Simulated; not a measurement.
# H6Ti2B2, B3LYP5: a self-consistent calculation at fixed positions

Program: an electronic-structure code (development build), plane waves with its own PAW datasets. The cell is a known structure type with other elements put in, then strained and with its atoms displaced. It was generated, and needn't be a real material.

## Input

Lengths are in Å, energies in eV and positions fractional. Keys for the starting density, mixing and convergence are left out.

```yaml
crystal:
  lattice:
    - [2.28703, 3.960313, -0.017393]
    - [-2.289732, 3.961873, -0.049366]
    - [0.035001, -2.681833, 4.850587]
  atoms:
    - { symbol: H, position: [0.955797, 0.257484, 0.74787] }
    - { symbol: H, position: [0.585807, 0.946909, 0.752406] }
    - { symbol: H, position: [0.231028, 0.551807, 0.752388] }
    - { symbol: H, position: [0.06019, 0.744525, 0.272245] }
    - { symbol: H, position: [0.43368, 0.044098, 0.245257] }
    - { symbol: H, position: [0.769614, 0.42062, 0.235176] }
    - { symbol: Ti, position: [0.026063, 0.006566, 0.004407] }
    - { symbol: Ti, position: [0.494422, 0.499381, 0.497097] }
    - { symbol: B, position: [0.263607, 0.237591, 0.753916] }
    - { symbol: B, position: [0.766251, 0.736074, 0.233599] }
kpoints:
  mp_grid: { grid: [3, 3, 2], shift: [0, 0, 0] }
magnetization:
  spin_polarized: false
scf:
  occupations: { method: fermi_dirac }
hamiltonian:
  pseudopotentials: { kind: paw }
  xc: b3lyp5
basis:
  ecutwfc: 420
```

## Result

The hybrid ran on the mesh above. Its free energy and density were then corrected to a 5×5×4 mesh, by adding the change that a BLYP run showed between the two meshes.

- Free energy: -5408.5297 eV per cell, -540.8530 eV per atom (its zero depends on the PAW datasets)
- Valence electrons: 36
- k-points at the start of the run: 10
- Spin: not polarised

Electrons near each atom are the smooth valence density's integral over a sphere (radii in Å: H 0.66, Ti 1.40, B 1.15). The spheres may overlap, only waves up to 11 Å⁻¹ are summed, and the values aren't ionic charges.

| Atom | Electrons |
|---|---|
| H 1 | 0.75 |
| H 2 | 0.72 |
| H 3 | 0.74 |
| H 4 | 0.78 |
| H 5 | 0.73 |
| H 6 | 0.73 |
| Ti 7 | 10.75 |
| Ti 8 | 10.64 |
| B 9 | 2.74 |
| B 10 | 2.71 |

Long-wave Fourier components of the smooth valence density, as its integral over the cell times exp(-iG·r), in electrons:

| h k l | d, Å | Re | Im |
|---|---|---|---|
| 0 0 1 | 4.827 | 0.31 | -0.43 |
| 1 1 -1 | 3.837 | -0.15 | -1.68 |
| 1 0 0 | 3.825 | 0.22 | -1.74 |
| 0 1 0 | 3.803 | -0.03 | -0.50 |
| 0 1 -1 | 3.507 | 12.4 | -0.45 |
| 1 0 -1 | 3.470 | 12.3 | -0.47 |
| 1 1 0 | 3.450 | 11.9 | -1.27 |
| 1 1 -2 | 2.695 | 16.2 | -1.27 |
| 1 0 1 | 2.678 | 15.3 | -0.86 |
| 0 1 1 | 2.646 | 15.3 | -0.23 |
| 0 0 2 | 2.414 | 7.25 | -0.21 |
| 0 1 -2 | 2.362 | 0.07 | 0.33 |
| 1 0 -2 | 2.334 | -0.64 | -0.72 |
| 1 1 1 | 2.319 | -0.52 | -1.92 |

This state isn't known to be the ground state.
